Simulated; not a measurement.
# Br4Cu2Ag2S2, BLYP: a self-consistent calculation at fixed positions

Program: an electronic-structure code (development build), plane waves with its own PAW datasets. The cell is a known structure type with other elements put in, at an estimated volume. It was generated, and needn't be a real material.

## Input

Lengths are in Å, energies in eV and positions fractional. Keys for the starting density, mixing and convergence are left out.

```yaml
crystal:
  lattice:
    - [3.816401, 0.0, 0.0]
    - [1.908201, -6.589083, 0.0]
    - [0.0, 0.0, -8.480465]
  atoms:
    - { symbol: Br, position: [0.34378, 0.31244, 0.43785] }
    - { symbol: Br, position: [0.65622, 0.68756, 0.93785] }
    - { symbol: Br, position: [0.65622, 0.68756, 0.56215] }
    - { symbol: Br, position: [0.34378, 0.31244, 0.06215] }
    - { symbol: Cu, position: [0.29152, 0.41696, 0.75] }
    - { symbol: Cu, position: [0.70848, 0.58304, 0.25] }
    - { symbol: Ag, position: [0.0, 0.0, 0.5] }
    - { symbol: Ag, position: [0.0, 0.0, 0.0] }
    - { symbol: S, position: [0.91903, 0.16194, 0.75] }
    - { symbol: S, position: [0.08097, 0.83806, 0.25] }
kpoints:
  mp_grid: { grid: [5, 3, 2], shift: [0.5, 0.5, 0.0] }
magnetization:
  spin_polarized: false
scf:
  occupations: { method: fermi_dirac }
  lower_state_search: "off"
hamiltonian:
  pseudopotentials: { kind: paw }
  xc: blyp
basis:
  ecutwfc: 420
```

## Result

- Free energy: -41471.6402 eV per cell, -4147.1640 eV per atom (its zero depends on the PAW datasets)
- Energy extrapolated to zero smearing: -41471.4938 eV per cell
- Valence electrons: 116
- k-points at the start of the run: 16
- Spin: not polarised

Electrons near each atom are the smooth valence density's integral over a sphere (radii in Å: Br 1.40, Cu 1.40, Ag 1.40, S 1.32). The spheres may overlap, only waves up to 11 Å⁻¹ are summed, and the values aren't ionic charges.

| Atom | Electrons |
|---|---|
| Br 1 | 6.02 |
| Br 2 | 6.02 |
| Br 3 | 6.02 |
| Br 4 | 6.02 |
| Cu 5 | 18.10 |
| Cu 6 | 18.10 |
| Ag 7 | 18.09 |
| Ag 8 | 18.09 |
| S 9 | 5.33 |
| S 10 | 5.33 |

Long-wave Fourier components of the smooth valence density, as its integral over the cell times exp(-iG·r), in electrons:

| h k l | d, Å | Re | Im |
|---|---|---|---|
| 0 1 0 | 6.589 | 0.10 | 0.00 |
| 0 1 1 | 5.203 | 17.5 | 0.00 |
| 0 1 -1 | 5.203 | -17.5 | 0.00 |
| 0 0 2 | 4.240 | 2.49 | 0.00 |
| 1 0 0 | 3.666 | 17.8 | 0.00 |
| 1 1 0 | 3.666 | 17.8 | 0.00 |
| 0 1 2 | 3.566 | 47.3 | 0.00 |
| 0 1 -2 | 3.566 | 47.3 | 0.00 |
| 1 0 1 | 3.365 | 22.0 | 0.00 |
| 1 0 -1 | 3.365 | -22.0 | 0.00 |
| 1 1 1 | 3.365 | -22.0 | 0.00 |
| 1 1 -1 | 3.365 | 22.0 | 0.00 |
| 0 2 0 | 3.295 | 29.7 | 0.00 |
| 0 2 1 | 3.071 | -17.4 | 0.00 |

This state isn't known to be the ground state.
